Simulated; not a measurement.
# MoO6Ca, PBE: a self-consistent calculation at fixed positions

Program: an electronic-structure code (development build), plane waves with its own PAW datasets. The cell is a known structure type with other elements put in, then strained and with its atoms displaced. It was generated, and needn't be a real material.

## Input

Lengths are in Å, energies in eV and positions fractional. Keys for the starting density, mixing and convergence are left out.

```yaml
crystal:
  lattice:
    - [5.109379, -0.014779, 0.002058]
    - [-2.567488, 4.401984, -0.027453]
    - [-2.557021, 1.443567, 4.601611]
  atoms:
    - { symbol: Mo, position: [0.999555, 0.996228, 0.010041] }
    - { symbol: O, position: [0.24588, 0.09342, 0.78794] }
    - { symbol: O, position: [0.89371, 0.349775, 0.796902] }
    - { symbol: O, position: [0.635744, 0.756956, 0.782282] }
    - { symbol: O, position: [0.76413, 0.908476, 0.199496] }
    - { symbol: O, position: [0.094794, 0.627515, 0.225176] }
    - { symbol: O, position: [0.360354, 0.239111, 0.208593] }
    - { symbol: Ca, position: [0.499995, 0.500693, 0.502356] }
kpoints:
  mp_grid: { grid: [4, 4, 4], shift: [0.0, 0.0, 0.0] }
magnetization:
  spin_polarized: false
scf:
  occupations: { method: fermi_dirac }
  lower_state_search: "off"
hamiltonian:
  pseudopotentials: { kind: paw }
  xc: pbe
basis:
  ecutwfc: 420
```

## Result

- Free energy: -10169.2346 eV per cell, -1271.1543 eV per atom (its zero depends on the PAW datasets)
- Energy extrapolated to zero smearing: -10169.0203 eV per cell
- Valence electrons: 60
- k-points at the start of the run: 36
- Spin: not polarised

Electrons near each atom are the smooth valence density's integral over a sphere (radii in Å: Mo 1.40, O 0.95, Ca 1.40). The spheres may overlap, only waves up to 11 Å⁻¹ are summed, and the values aren't ionic charges.

| Atom | Electrons |
|---|---|
| Mo 1 | 15.06 |
| O 2 | 5.54 |
| O 3 | 5.58 |
| O 4 | 5.58 |
| O 5 | 5.72 |
| O 6 | 5.56 |
| O 7 | 5.64 |
| Ca 8 | 9.06 |

Long-wave Fourier components of the smooth valence density, as its integral over the cell times exp(-iG·r), in electrons:

| h k l | d, Å | Re | Im |
|---|---|---|---|
| 0 0 1 | 4.611 | 10.5 | -0.53 |
| 1 -1 -1 | 4.209 | 5.16 | 0.44 |
| 0 1 0 | 4.203 | 5.19 | -0.25 |
| 1 0 0 | 4.192 | 4.82 | 0.23 |
| 1 -1 0 | 3.741 | 19.1 | 0.04 |
| 1 0 -1 | 3.725 | 19.6 | 2.06 |
| 0 1 1 | 3.689 | 19.4 | -0.61 |
| 0 1 -1 | 2.734 | 10.5 | -0.36 |
| 1 -1 -2 | 2.717 | 9.57 | 2.71 |
| 1 0 1 | 2.713 | 9.46 | -0.62 |
| 2 -1 -1 | 2.555 | -0.69 | 0.70 |
| 1 -2 -1 | 2.548 | 0.73 | 0.71 |
| 1 1 0 | 2.535 | 0.58 | 0.09 |
| 1 -1 1 | 2.354 | 1.08 | -0.13 |

This state isn't known to be the ground state.
